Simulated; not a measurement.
# Na2TeC2, PBE: a self-consistent calculation at fixed positions

Program: an electronic-structure code (development build), plane waves with its own PAW datasets. The cell is strained, with displaced atoms. It was generated, and needn't be a real material.

## Input

Lengths are in Å, energies in eV and positions fractional. Keys for the starting density, mixing and convergence are left out.

```yaml
crystal:
  lattice:
    - [-3.005332, 2.919304, 2.96647]
    - [2.99672, -3.039506, 3.078035]
    - [2.92558, 2.959754, -3.086646]
  atoms:
    - { symbol: Na, position: [0.744976, 0.24712, 0.502411] }
    - { symbol: Na, position: [0.249546, 0.747857, 0.502918] }
    - { symbol: Te, position: [0.499354, 0.491476, 0.997033] }
    - { symbol: C, position: [0.895362, 0.899014, 0.995959] }
    - { symbol: C, position: [0.10008, 0.097924, 0.992513] }
kpoints:
  mp_grid: { grid: [4, 4, 5], shift: [0.0, 0.0, 0.0] }
magnetization:
  spin_polarized: false
scf:
  occupations: { method: fermi_dirac }
  lower_state_search: "off"
hamiltonian:
  pseudopotentials: { kind: paw }
  xc: pbe
basis:
  ecutwfc: 420
```

## Result

- Free energy: -10453.1920 eV per cell, -2090.6384 eV per atom (its zero depends on the PAW datasets)
- Energy extrapolated to zero smearing: -10453.1920 eV per cell
- Valence electrons: 42
- k-points at the start of the run: 42
- Spin: not polarised

Electrons near each atom are the smooth valence density's integral over a sphere (radii in Å: Na 1.40, Te 1.40, C 1.06). The spheres may overlap, only waves up to 11 Å⁻¹ are summed, and the values aren't ionic charges.

| Atom | Electrons |
|---|---|
| Na 1 | 8.18 |
| Na 2 | 8.18 |
| Te 3 | 14.09 |
| C 4 | 4.23 |
| C 5 | 4.24 |

Long-wave Fourier components of the smooth valence density, as its integral over the cell times exp(-iG·r), in electrons:

| h k l | d, Å | Re | Im |
|---|---|---|---|
| 0 1 -1 | 4.299 | -7.02 | -0.55 |
| 1 0 -1 | 4.236 | -6.84 | 0.08 |
| 1 -1 0 | 4.228 | 3.33 | -0.58 |
| 0 1 0 | 4.221 | -6.85 | -0.58 |
| 1 0 0 | 4.129 | -7.09 | 0.03 |
| 0 0 1 | 4.114 | 3.15 | 0.69 |
| 1 1 -1 | 3.020 | -2.19 | -0.31 |
| 1 -1 -1 | 2.960 | 26.9 | -0.52 |
| 1 -1 1 | 2.937 | 26.7 | -0.29 |
| 0 2 -1 | 2.489 | 21.2 | 1.27 |
| 1 1 -2 | 2.471 | 21.0 | 0.92 |
| 1 -2 1 | 2.466 | -4.77 | 0.73 |
| 1 -2 0 | 2.458 | -4.47 | 0.76 |
| 2 -1 -1 | 2.431 | -5.01 | 0.42 |

This state isn't known to be the ground state.
